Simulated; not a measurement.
# S8P3Tl, B3LYP: a self-consistent calculation at fixed positions

Program: an electronic-structure code (development build), plane waves with its own PAW datasets. The system is an isolated atom, molecule or cluster in a periodic box.

## Input

Lengths are in Å, energies in eV and positions fractional. Keys for the starting density, mixing and convergence are left out.

```yaml
crystal:
  lattice:
    - [17.73899, 0.0, 0.0]
    - [0.0, 16.807535, 0.0]
    - [0.0, 0.0, 11.691919]
  atoms:
    - { symbol: S, position: [0.583959636, 0.556599366, 0.445274064] }
    - { symbol: P, position: [0.480811172, 0.521863845, 0.483750611] }
    - { symbol: S, position: [0.474369825, 0.404105969, 0.477284579] }
    - { symbol: S, position: [0.388463608, 0.567039623, 0.369914933] }
    - { symbol: P, position: [0.345439786, 0.632742948, 0.518792485] }
    - { symbol: S, position: [0.440744984, 0.576249756, 0.631774618] }
    - { symbol: S, position: [0.242700484, 0.586000698, 0.561519641] }
    - { symbol: S, position: [0.35668616, 0.743849321, 0.511402294] }
    - { symbol: Tl, position: [0.641695421, 0.408646022, 0.599891365] }
    - { symbol: S, position: [0.757299516, 0.417576506, 0.368225382] }
    - { symbol: P, position: [0.748363078, 0.302971725, 0.37550678] }
    - { symbol: S, position: [0.649377167, 0.256150679, 0.414759782] }
kpoints:
  mp_grid: { grid: [1, 1, 1], shift: [0, 0, 0] }
magnetization:
  spin_polarized: false
scf:
  occupations: { method: fermi_dirac }
hamiltonian:
  pseudopotentials: { kind: paw }
  xc: b3lyp
basis:
  ecutwfc: 420
```

## Result

- Free energy: -20994.0525 eV per cell, -1749.5044 eV per atom (its zero depends on the PAW datasets)
- Valence electrons: 76
- k-points at the start of the run: 1
- Spin: not polarised

Electrons near each atom are the smooth valence density's integral over a sphere (radii in Å: S 1.32, P 1.39, Tl 1.40). The spheres may overlap, only waves up to 11 Å⁻¹ are summed, and the values aren't ionic charges.

| Atom | Electrons |
|---|---|
| S 1 | 5.38 |
| P 2 | 5.53 |
| S 3 | 5.37 |
| S 4 | 5.31 |
| P 5 | 5.37 |
| S 6 | 5.36 |
| S 7 | 5.23 |
| S 8 | 5.47 |
| Tl 9 | 11.08 |
| S 10 | 5.39 |
| P 11 | 4.95 |
| S 12 | 5.35 |

Long-wave Fourier components of the smooth valence density, as its integral over the cell times exp(-iG·r), in electrons:

| h k l | d, Å | Re | Im |
|---|---|---|---|
| 1 0 0 | 17.739 | -42.9 | 6.18 |
| 0 1 0 | 16.808 | -51.4 | -3.18 |
| 1 1 0 | 12.201 | 58.8 | -4.37 |
| 1 -1 0 | 12.201 | 2.31 | -1.89 |
| 0 0 1 | 11.692 | -60.8 | -3.43 |
| 1 0 1 | 9.762 | 41.9 | -3.71 |
| 1 0 -1 | 9.762 | 28.5 | -1.47 |
| 0 1 1 | 9.598 | 34.8 | 0.56 |
| 0 1 -1 | 9.598 | 46.6 | 1.19 |
| 2 0 0 | 8.870 | -5.14 | -0.44 |
| 1 1 1 | 8.442 | -48.8 | 1.60 |
| 1 1 -1 | 8.442 | -45.0 | 3.15 |
| 1 -1 1 | 8.442 | -4.50 | 4.94 |
| 1 -1 -1 | 8.442 | -0.79 | -3.76 |

This state isn't known to be the ground state.
